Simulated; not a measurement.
# Pb2, a composed functional: a self-consistent calculation at fixed positions

Program: an electronic-structure code (development build), plane waves with its own PAW datasets. The system is an isolated atom, molecule or cluster in a periodic box.

## Input

Lengths are in Å, energies in eV and positions fractional. Keys for the starting density, mixing and convergence are left out.

```yaml
crystal:
  lattice:
    - [12.9177, 0.0, 0.0]
    - [0.0, 12.908223, 0.0]
    - [0.0, 0.0, 13.563733]
  atoms:
    - { symbol: Pb, position: [0.550659264, 0.549926719, 0.570742537], spin: 2.0 }
    - { symbol: Pb, position: [0.449340736, 0.450073281, 0.429257463] }
kpoints:
  mp_grid: { grid: [1, 1, 1], shift: [0.0, 0.0, 0.0] }
magnetization:
  spin_polarized: true
scf:
  occupations: { method: cold, width: 0.0294 }
hamiltonian:
  pseudopotentials: { kind: paw }
  xc:
    exchange: { pbe: { weight: 1.0, kappa: 0.53, mu: 0.1069 } }
    correlation: pbesol
basis:
  ecutwfc: 420
```

## Result

- Free energy: -23437.2417 eV per cell, -11718.6208 eV per atom (its zero depends on the PAW datasets)
- Energy extrapolated to zero smearing: -23437.2417 eV per cell
- Valence electrons: 28
- k-points at the start of the run: 1
- Spin: collinear
- Total spin moment of the cell: about 2.0 μB

Electrons near each atom are the smooth valence density's integral over a sphere (radii in Å: Pb 1.40). The spheres may overlap, only waves up to 11 Å⁻¹ are summed, and the values aren't ionic charges. The spin moments are the program's own, from other spheres that don't overlap.

| Atom | Electrons | Spin moment, μB |
|---|---|---|
| Pb 1 | 12.03 | 0.19 |
| Pb 2 | 12.03 | 0.19 |

Long-wave Fourier components of the smooth valence density, as its integral over the cell times exp(-iG·r), in electrons:

| h k l | d, Å | Re | Im |
|---|---|---|---|
| 0 0 1 | 13.564 | -24.3 | 0.00 |
| 1 0 0 | 12.918 | -25.5 | 0.00 |
| 0 1 0 | 12.908 | -25.5 | 0.00 |
| 1 0 1 | 9.354 | 18.6 | 0.00 |
| 1 0 -1 | 9.354 | 25.7 | 0.00 |
| 0 1 1 | 9.351 | 18.7 | 0.00 |
| 0 1 -1 | 9.351 | 25.7 | 0.00 |
| 1 1 0 | 9.131 | 20.7 | 0.00 |
| 1 -1 0 | 9.131 | 25.9 | 0.00 |
| 1 1 1 | 7.574 | -11.7 | 0.00 |
| 1 1 -1 | 7.574 | -24.5 | 0.00 |
| 1 -1 1 | 7.574 | -22.4 | 0.00 |
| 1 -1 -1 | 7.574 | -22.5 | 0.00 |
| 0 0 2 | 6.782 | 15.1 | 0.00 |

This state isn't known to be the ground state.
